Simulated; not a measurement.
# Au2I6Cs2, PBEsol: a self-consistent calculation at fixed positions

Program: an electronic-structure code (development build), plane waves with its own PAW datasets. The cell is strained, with displaced atoms. It was generated, and needn't be a real material.

## Input

Lengths are in Å, energies in eV and positions fractional. Keys for the starting density, mixing and convergence are left out.

```yaml
crystal:
  lattice:
    - [-0.096501, 7.963705, -0.064059]
    - [8.27669, -0.096501, -0.075167]
    - [4.144954, 3.980355, -6.098319]
  atoms:
    - { symbol: Au, position: [0.00234, 0.006181, 0.995208] }
    - { symbol: Au, position: [0.50909, 0.497119, 0.001492] }
    - { symbol: I, position: [0.233901, 0.225078, 0.992778] }
    - { symbol: I, position: [0.226753, 0.773114, 0.99766] }
    - { symbol: I, position: [0.76132, 0.78264, 0.0031] }
    - { symbol: I, position: [0.768004, 0.223728, 0.01256] }
    - { symbol: I, position: [0.710099, 0.703003, 0.585828] }
    - { symbol: I, position: [0.284259, 0.289344, 0.42804] }
    - { symbol: Cs, position: [0.739895, 0.250383, 0.504745] }
    - { symbol: Cs, position: [0.247999, 0.741571, 0.488194] }
kpoints:
  mp_grid: { grid: [3, 3, 3], shift: [0.0, 0.0, 0.5] }
magnetization:
  spin_polarized: false
scf:
  occupations: { method: fermi_dirac }
  lower_state_search: "off"
hamiltonian:
  pseudopotentials: { kind: paw }
  xc: pbesol
basis:
  ecutwfc: 420
```

## Result

- Free energy: -81786.3985 eV per cell, -8178.6399 eV per atom (its zero depends on the PAW datasets)
- Energy extrapolated to zero smearing: -81786.3960 eV per cell
- Valence electrons: 158
- k-points at the start of the run: 14
- Spin: not polarised

Electrons near each atom are the smooth valence density's integral over a sphere (radii in Å: Au 1.40, I 1.40, Cs 1.40). The spheres may overlap, only waves up to 11 Å⁻¹ are summed, and the values aren't ionic charges.

| Atom | Electrons |
|---|---|
| Au 1 | 17.99 |
| Au 2 | 17.90 |
| I 3 | 15.13 |
| I 4 | 15.08 |
| I 5 | 15.12 |
| I 6 | 15.10 |
| I 7 | 15.16 |
| I 8 | 15.13 |
| Cs 9 | 6.67 |
| Cs 10 | 6.67 |

Long-wave Fourier components of the smooth valence density, as the integral over the cell of the density times exp(-iG·r), in electrons:

| h k l | d, Å | Re | Im |
|---|---|---|---|
| 0 1 1 | 6.881 | 4.03 | -0.25 |
| 0 1 0 | 6.764 | 1.57 | -1.25 |
| 1 0 1 | 6.693 | 0.64 | 1.58 |
| 1 0 0 | 6.595 | -0.85 | 0.68 |
| 0 0 1 | 6.027 | 53.0 | 0.62 |
| 1 -1 0 | 5.807 | 50.1 | -0.24 |
| 1 1 1 | 5.669 | 50.2 | -2.58 |
| 1 -1 -1 | 4.184 | 16.4 | -2.28 |
| 1 1 2 | 4.180 | 17.4 | -0.03 |
| 1 -1 1 | 4.179 | 18.1 | 2.93 |
| 0 2 1 | 4.137 | 16.0 | 1.65 |
| 1 1 0 | 4.081 | 17.0 | -0.76 |
| 2 0 1 | 3.981 | 14.3 | -2.10 |
| 0 1 2 | 3.641 | 21.5 | -0.84 |

This state isn't known to be the ground state.
